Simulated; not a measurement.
# K2NaF6Mo, PBE +U: a self-consistent calculation at fixed positions

Program: an electronic-structure code (development build), plane waves with its own PAW datasets. The cell matches entry 1527543 of the Crystallography Open Database, at 0.981 times its volume per atom.

## Input

Lengths are in Å, energies in eV and positions fractional. Keys for the starting density, mixing and convergence are left out.

```yaml
crystal:
  lattice:
    - [0.0, 4.222821, 4.222821]
    - [4.222821, 0.0, 4.222821]
    - [4.222821, 4.222821, 0.0]
  atoms:
    - { symbol: K, position: [0.25, 0.25, 0.25] }
    - { symbol: K, position: [0.75, 0.75, 0.75] }
    - { symbol: Na, position: [0.5, 0.5, 0.5] }
    - { symbol: F, position: [0.76, 0.24, 0.24] }
    - { symbol: F, position: [0.24, 0.76, 0.24] }
    - { symbol: F, position: [0.24, 0.76, 0.76] }
    - { symbol: F, position: [0.76, 0.24, 0.76] }
    - { symbol: F, position: [0.24, 0.24, 0.76] }
    - { symbol: F, position: [0.76, 0.76, 0.24] }
    - { symbol: Mo, position: [0.0, 0.0, 0.0], spin: 2.0 }
kpoints:
  mp_grid: { grid: [4, 4, 4], shift: [0.0, 0.0, 0.0] }
magnetization:
  spin_polarized: true
scf:
  occupations: { method: fermi_dirac }
hamiltonian:
  pseudopotentials: { kind: paw }
  xc: pbe
  hubbard:
    projectors: all-electron-ortho-atomic
    sites: [{ species: Mo, l: d, u_eff: 3.54 }]
    double_counting: amf
basis:
  ecutwfc: 420
```

## Result

- Free energy: -14379.2770 eV per cell, -1437.9277 eV per atom (its zero depends on the PAW datasets)
- Energy extrapolated to zero smearing: -14379.2770 eV per cell
- Valence electrons: 83
- k-points at the start of the run: 36 (the crystal's symmetry wasn't imposed)
- Spin: collinear
- Total spin moment of the cell: about 1.0 μB

Electrons near each atom are the smooth valence density's integral over a sphere (radii in Å: K 1.40, Na 1.40, F 0.96, Mo 1.40). The spheres may overlap, only waves up to 11 Å⁻¹ are summed, and the values aren't ionic charges. The spin moments are the program's own, from other spheres that don't overlap.

| Atom | Electrons | Spin moment, μB |
|---|---|---|
| K 1 | 7.80 | 0.00 |
| K 2 | 7.80 | 0.00 |
| Na 3 | 8.62 | 0.00 |
| F 4 | 6.74 | 0.02 |
| F 5 | 6.74 | 0.02 |
| F 6 | 6.74 | 0.02 |
| F 7 | 6.74 | 0.02 |
| F 8 | 6.74 | 0.02 |
| F 9 | 6.74 | 0.02 |
| Mo 10 | 12.93 | 0.52 |

Eigenvalues of the Hubbard occupation matrices (spin up; spin down):

- Mo 10 4d: 0.12 0.23 0.23 0.99 0.99; 0.13 0.13 0.24 0.24 0.99

Long-wave Fourier components of the smooth valence density, as its integral over the cell times exp(-iG·r), in electrons:

| h k l | d, Å | Re | Im |
|---|---|---|---|
| 0 0 1 | 4.876 | 5.35 | 0.00 |
| 0 1 0 | 4.876 | 5.35 | 0.00 |
| 1 0 0 | 4.876 | 5.35 | 0.00 |
| 1 1 1 | 4.876 | 5.35 | 0.00 |
| 0 1 1 | 4.223 | 17.2 | 0.00 |
| 1 0 1 | 4.223 | 17.2 | 0.00 |
| 1 1 0 | 4.223 | 17.2 | 0.00 |
| 1 2 1 | 2.986 | 13.5 | 0.00 |
| 2 1 1 | 2.986 | 13.5 | 0.00 |
| 0 1 -1 | 2.986 | 13.5 | 0.00 |
| 1 0 -1 | 2.986 | 13.5 | 0.00 |
| 1 1 2 | 2.986 | 13.5 | 0.00 |
| 1 -1 0 | 2.986 | 13.5 | 0.00 |
| 0 1 2 | 2.546 | -0.41 | 0.00 |

This state isn't known to be the ground state.
